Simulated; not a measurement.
# Ga4Ni2Lu2, a composed functional: a self-consistent calculation at fixed positions

Program: an electronic-structure code (development build), plane waves with its own PAW datasets. The cell is a known structure type with other elements put in, then strained and with its atoms displaced. It was generated, and needn't be a real material.

## Input

Lengths are in Å, energies in eV and positions fractional. Keys for the starting density, mixing and convergence are left out.

```yaml
crystal:
  lattice:
    - [4.024577, -0.05013, 0.047031]
    - [2.071595, -4.887906, 0.029981]
    - [-0.075341, 0.008754, -6.202068]
  atoms:
    - { symbol: Ga, position: [0.31738, 0.307506, 0.07581] }
    - { symbol: Ga, position: [0.675718, 0.734786, 0.548905] }
    - { symbol: Ga, position: [0.604426, 0.72058, 0.979053] }
    - { symbol: Ga, position: [0.332887, 0.257104, 0.435193] }
    - { symbol: Ni, position: [0.243605, 0.599359, 0.740192] }
    - { symbol: Ni, position: [0.781813, 0.406618, 0.240075] }
    - { symbol: Lu, position: [0.938696, 0.172352, 0.757548] }
    - { symbol: Lu, position: [0.0657, 0.850053, 0.248528] }
kpoints:
  mp_grid: { grid: [5, 4, 3], shift: [0.0, 0.0, 0.5] }
magnetization:
  spin_polarized: false
scf:
  occupations: { method: fermi_dirac, width: 0.0419 }
  lower_state_search: "off"
hamiltonian:
  pseudopotentials: { kind: paw }
  xc:
    exchange: { pbe: { weight: 1.0, kappa: 1.134, mu: 0.1041 } }
    correlation: pbe
basis:
  ecutwfc: 420
```

## Result

- Free energy: -55645.2297 eV per cell, -6955.6537 eV per atom (its zero depends on the PAW datasets)
- Energy extrapolated to zero smearing: -55645.2229 eV per cell
- Valence electrons: 138
- k-points at the start of the run: 31
- Spin: not polarised

Electrons near each atom are the smooth valence density's integral over a sphere (radii in Å: Ga 1.40, Ni 1.38, Lu 1.40). The spheres may overlap, only waves up to 11 Å⁻¹ are summed, and the values aren't ionic charges.

| Atom | Electrons |
|---|---|
| Ga 1 | 12.61 |
| Ga 2 | 12.36 |
| Ga 3 | 12.46 |
| Ga 4 | 12.53 |
| Ni 5 | 17.93 |
| Ni 6 | 18.24 |
| Lu 7 | 22.99 |
| Lu 8 | 23.13 |

Long-wave Fourier components of the smooth valence density, as its integral over the cell times exp(-iG·r), in electrons:

| h k l | d, Å | Re | Im |
|---|---|---|---|
| 0 0 1 | 6.201 | 1.38 | -5.00 |
| 0 1 0 | 4.862 | -11.5 | -0.58 |
| 0 1 -1 | 3.830 | -6.19 | 0.12 |
| 0 1 1 | 3.822 | -0.25 | -1.32 |
| 1 1 0 | 3.750 | 16.4 | -5.88 |
| 1 0 0 | 3.685 | 17.1 | -3.59 |
| 1 1 -1 | 3.242 | 1.97 | -8.26 |
| 1 0 -1 | 3.197 | -4.94 | 0.22 |
| 1 1 1 | 3.176 | 8.70 | -0.33 |
| 1 0 1 | 3.139 | 2.11 | -1.17 |
| 0 0 2 | 3.100 | -34.3 | -5.87 |
| 0 1 -2 | 2.617 | -3.99 | -0.13 |
| 0 1 2 | 2.611 | 3.92 | 10.5 |
| 1 2 0 | 2.555 | 1.56 | 4.21 |

This state isn't known to be the ground state.
